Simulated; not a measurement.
# Dy2Cs2Cd2Se6, PBE: a self-consistent calculation at fixed positions

Program: an electronic-structure code (development build), plane waves with its own PAW datasets. The cell is strained, with displaced atoms. It was generated, and needn't be a real material.

## Input

Lengths are in Å, energies in eV and positions fractional. Keys for the starting density, mixing and convergence are left out.

```yaml
crystal:
  lattice:
    - [4.008492, 0.024913, 0.009739]
    - [1.957767, -8.057081, 0.12554]
    - [-0.025444, 0.168994, -10.979538]
  atoms:
    - { symbol: Dy, position: [0.99872, 0.988699, 0.009882] }
    - { symbol: Dy, position: [0.036885, 0.008808, 0.505844] }
    - { symbol: Cs, position: [0.781873, 0.470649, 0.725606] }
    - { symbol: Cs, position: [0.259235, 0.47952, 0.270176] }
    - { symbol: Cd, position: [0.407954, 0.071279, 0.753207] }
    - { symbol: Cd, position: [0.547339, 0.940729, 0.257279] }
    - { symbol: Se, position: [0.388571, 0.249691, 0.945758] }
    - { symbol: Se, position: [0.610531, 0.710798, 0.438379] }
    - { symbol: Se, position: [0.656725, 0.769539, 0.023765] }
    - { symbol: Se, position: [0.321919, 0.244412, 0.5515] }
    - { symbol: Se, position: [0.030906, 0.869687, 0.750573] }
    - { symbol: Se, position: [0.953475, 0.13128, 0.261059] }
kpoints:
  mp_grid: { grid: [5, 3, 2], shift: [0.5, 0.0, 0.5] }
magnetization:
  spin_polarized: false
scf:
  occupations: { method: fermi_dirac }
  lower_state_search: "off"
hamiltonian:
  pseudopotentials: { kind: paw }
  xc: pbe
basis:
  ecutwfc: 420
```

## Result

- Free energy: -81881.6479 eV per cell, -6823.4707 eV per atom (its zero depends on the PAW datasets)
- Energy extrapolated to zero smearing: -81880.8464 eV per cell
- Valence electrons: 194
- k-points at the start of the run: 15
- Spin: not polarised

Electrons near each atom are the smooth valence density's integral over a sphere (radii in Å: Dy 1.40, Cs 1.40, Cd 1.40, Se 1.40). The spheres may overlap, only waves up to 11 Å⁻¹ are summed, and the values aren't ionic charges.

| Atom | Electrons |
|---|---|
| Dy 1 | 17.94 |
| Dy 2 | 17.93 |
| Cs 3 | 6.72 |
| Cs 4 | 6.72 |
| Cd 5 | 18.95 |
| Cd 6 | 18.83 |
| Se 7 | 15.01 |
| Se 8 | 14.95 |
| Se 9 | 15.08 |
| Se 10 | 15.19 |
| Se 11 | 15.11 |
| Se 12 | 15.18 |

Long-wave Fourier components of the smooth valence density, as the integral over the cell of the density times exp(-iG·r), in electrons:

| h k l | d, Å | Re | Im |
|---|---|---|---|
| 0 0 1 | 10.976 | -2.91 | 1.51 |
| 0 1 0 | 8.066 | 75.4 | -3.93 |
| 0 1 -1 | 6.596 | -5.23 | 3.62 |
| 0 1 1 | 6.407 | 15.9 | 4.56 |
| 0 0 2 | 5.488 | 4.85 | 6.86 |
| 0 1 -2 | 4.603 | -3.17 | 6.50 |
| 0 1 2 | 4.474 | -11.0 | 1.26 |
| 0 2 0 | 4.033 | 8.90 | -2.16 |
| 1 0 0 | 3.901 | -5.43 | -7.04 |
| 1 1 0 | 3.879 | -17.7 | -7.51 |
| 0 2 -1 | 3.823 | 1.14 | 17.1 |
| 0 2 1 | 3.749 | -7.34 | 8.52 |
| 1 0 1 | 3.679 | 19.3 | 11.1 |
| 1 0 -1 | 3.673 | -23.0 | 6.09 |

This state isn't known to be the ground state. Spin polarisation was switched off, and a magnetic state may lie much lower.
